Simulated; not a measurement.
# ScV2O8K3, LDA +U: a self-consistent calculation at fixed positions

Program: an electronic-structure code (development build), plane waves with its own PAW datasets. The cell is disordered. It was generated, and needn't be a real material.

## Input

Lengths are in Å, energies in eV and positions fractional. Keys for the starting density, mixing and convergence are left out.

```yaml
crystal:
  lattice:
    - [5.92006, 0.163295, -0.358673]
    - [0.092746, 6.422501, -1.258822]
    - [-0.249332, 0.434492, 5.74895]
  atoms:
    - { symbol: Sc, position: [0.333763, 0.757155, 0.036035] }
    - { symbol: V, position: [0.099371, 0.173102, 0.282709] }
    - { symbol: V, position: [0.76934, 0.909988, 0.978235] }
    - { symbol: O, position: [0.322747, 0.400534, 0.505714] }
    - { symbol: O, position: [0.045776, 0.513296, 0.162668] }
    - { symbol: O, position: [0.69101, 0.058381, 0.630449] }
    - { symbol: O, position: [0.987562, 0.402971, 0.576913] }
    - { symbol: O, position: [0.203809, 0.506812, 0.755282] }
    - { symbol: O, position: [0.983063, 0.426775, 0.879291] }
    - { symbol: O, position: [0.745634, 0.921904, 0.367103] }
    - { symbol: O, position: [0.813075, 0.225176, 0.875031] }
    - { symbol: K, position: [0.342192, 0.174414, 0.838569] }
    - { symbol: K, position: [0.657345, 0.434983, 0.274986] }
    - { symbol: K, position: [0.125466, 0.774539, 0.50863] }
kpoints:
  mp_grid: { grid: [3, 3, 3], shift: [0.5, 0.5, 0.0] }
magnetization:
  spin_polarized: false
scf:
  occupations: { method: fermi_dirac }
  lower_state_search: "off"
hamiltonian:
  pseudopotentials: { kind: paw }
  xc: lda
  hubbard:
    projectors: all-electron-ortho-atomic
    sites: [{ species: V, l: d, u: 5.5, j: 0.61 }]
basis:
  ecutwfc: 420
```

## Result

- Free energy: -16706.9414 eV per cell, -1193.3530 eV per atom (its zero depends on the PAW datasets)
- Energy extrapolated to zero smearing: -16706.7912 eV per cell
- Valence electrons: 112
- k-points at the start of the run: 14
- Spin: not polarised

Electrons near each atom are the smooth valence density's integral over a sphere (radii in Å: Sc 1.40, V 1.40, O 0.95, K 1.40). The spheres may overlap, only waves up to 11 Å⁻¹ are summed, and the values aren't ionic charges.

| Atom | Electrons |
|---|---|
| Sc 1 | 9.41 |
| V 2 | 11.72 |
| V 3 | 11.74 |
| O 4 | 5.46 |
| O 5 | 5.47 |
| O 6 | 5.37 |
| O 7 | 5.48 |
| O 8 | 5.54 |
| O 9 | 5.45 |
| O 10 | 5.41 |
| O 11 | 5.45 |
| K 12 | 8.01 |
| K 13 | 7.94 |
| K 14 | 8.02 |

Eigenvalues of the Hubbard occupation matrices (for one spin):

- V 2 3d: 0.03 0.07 0.15 0.66 0.91
- V 3 3d: 0.05 0.07 0.12 0.63 0.92

Long-wave Fourier components of the smooth valence density, as its integral over the cell times exp(-iG·r), in electrons:

| h k l | d, Å | Re | Im |
|---|---|---|---|
| 0 1 0 | 6.494 | -1.20 | -10.3 |
| 1 0 0 | 5.898 | 18.4 | -3.42 |
| 0 0 1 | 5.704 | 5.82 | -1.01 |
| 0 1 -1 | 4.550 | 1.32 | 6.63 |
| 1 1 0 | 4.458 | -7.71 | 10.4 |
| 1 0 -1 | 4.312 | -5.12 | 8.91 |
| 1 -1 0 | 4.279 | -8.05 | 22.4 |
| 0 1 1 | 4.062 | 9.63 | 5.74 |
| 1 0 1 | 3.917 | -1.54 | 2.19 |
| 1 1 -1 | 3.801 | 12.2 | 0.71 |
| 1 -1 1 | 3.432 | -10.2 | -7.32 |
| 1 -1 -1 | 3.414 | -1.32 | 19.5 |
| 1 1 1 | 3.281 | -15.8 | -11.9 |
| 0 2 0 | 3.247 | 3.92 | 12.9 |

This state isn't known to be the ground state.
